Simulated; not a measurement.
# Pt2Bi2, PBE: a self-consistent calculation at fixed positions

Program: an electronic-structure code (development build), plane waves with its own PAW datasets. The cell is a slab in vacuum. It was generated, and needn't be a real material.

## Input

Lengths are in Å, energies in eV and positions fractional. Keys for the starting density, mixing and convergence are left out.

```yaml
crystal:
  lattice:
    - [5.560805, 0.0, 0.0]
    - [-0.082827, -4.354389, 0.0]
    - [0.0, 0.0, 14.309125]
  atoms:
    - { symbol: Pt, position: [0.013514, 0.877192, 0.067067] }
    - { symbol: Pt, position: [0.525313, 0.873252, 0.051675] }
    - { symbol: Bi, position: [0.220881, 0.376101, 0.138949] }
    - { symbol: Bi, position: [0.767815, 0.919397, 0.223132] }
kpoints:
  mp_grid: { grid: [3, 4, 1], shift: [0.5, 0.0, 0.0] }
magnetization:
  spin_polarized: false
scf:
  occupations: { method: fermi_dirac }
  lower_state_search: "off"
hamiltonian:
  pseudopotentials: { kind: paw }
  xc: pbe
basis:
  ecutwfc: 420
```

## Result

- Free energy: -49836.8109 eV per cell, -12459.2027 eV per atom (its zero depends on the PAW datasets)
- Energy extrapolated to zero smearing: -49836.7393 eV per cell
- Valence electrons: 66
- k-points at the start of the run: 7
- Spin: not polarised

Electrons near each atom are the smooth valence density's integral over a sphere (radii in Å: Pt 1.40, Bi 1.40). The spheres may overlap, only waves up to 11 Å⁻¹ are summed, and the values aren't ionic charges.

| Atom | Electrons |
|---|---|
| Pt 1 | 17.00 |
| Pt 2 | 16.77 |
| Bi 3 | 12.81 |
| Bi 4 | 12.77 |

Long-wave Fourier components of the smooth valence density, as its integral over the cell times exp(-iG·r), in electrons:

| h k l | d, Å | Re | Im |
|---|---|---|---|
| 0 0 1 | 14.309 | 44.5 | -38.1 |
| 0 0 2 | 7.155 | 9.28 | -39.4 |
| 1 0 0 | 5.560 | 3.66 | 1.29 |
| 1 0 1 | 5.182 | 4.07 | -8.59 |
| 1 0 -1 | 5.182 | -1.73 | -0.02 |
| 0 0 3 | 4.770 | -2.73 | -21.8 |
| 1 0 2 | 4.390 | -9.60 | -11.6 |
| 1 0 -2 | 4.390 | 3.14 | -2.88 |
| 0 1 0 | 4.354 | 21.5 | 17.4 |
| 0 1 1 | 4.166 | 21.2 | 3.76 |
| 0 1 -1 | 4.166 | 8.35 | 24.4 |
| 0 1 2 | 3.720 | 13.8 | 1.54 |
| 0 1 -2 | 3.720 | -0.72 | 18.4 |
| 1 0 3 | 3.620 | -17.3 | 2.75 |

This state isn't known to be the ground state.
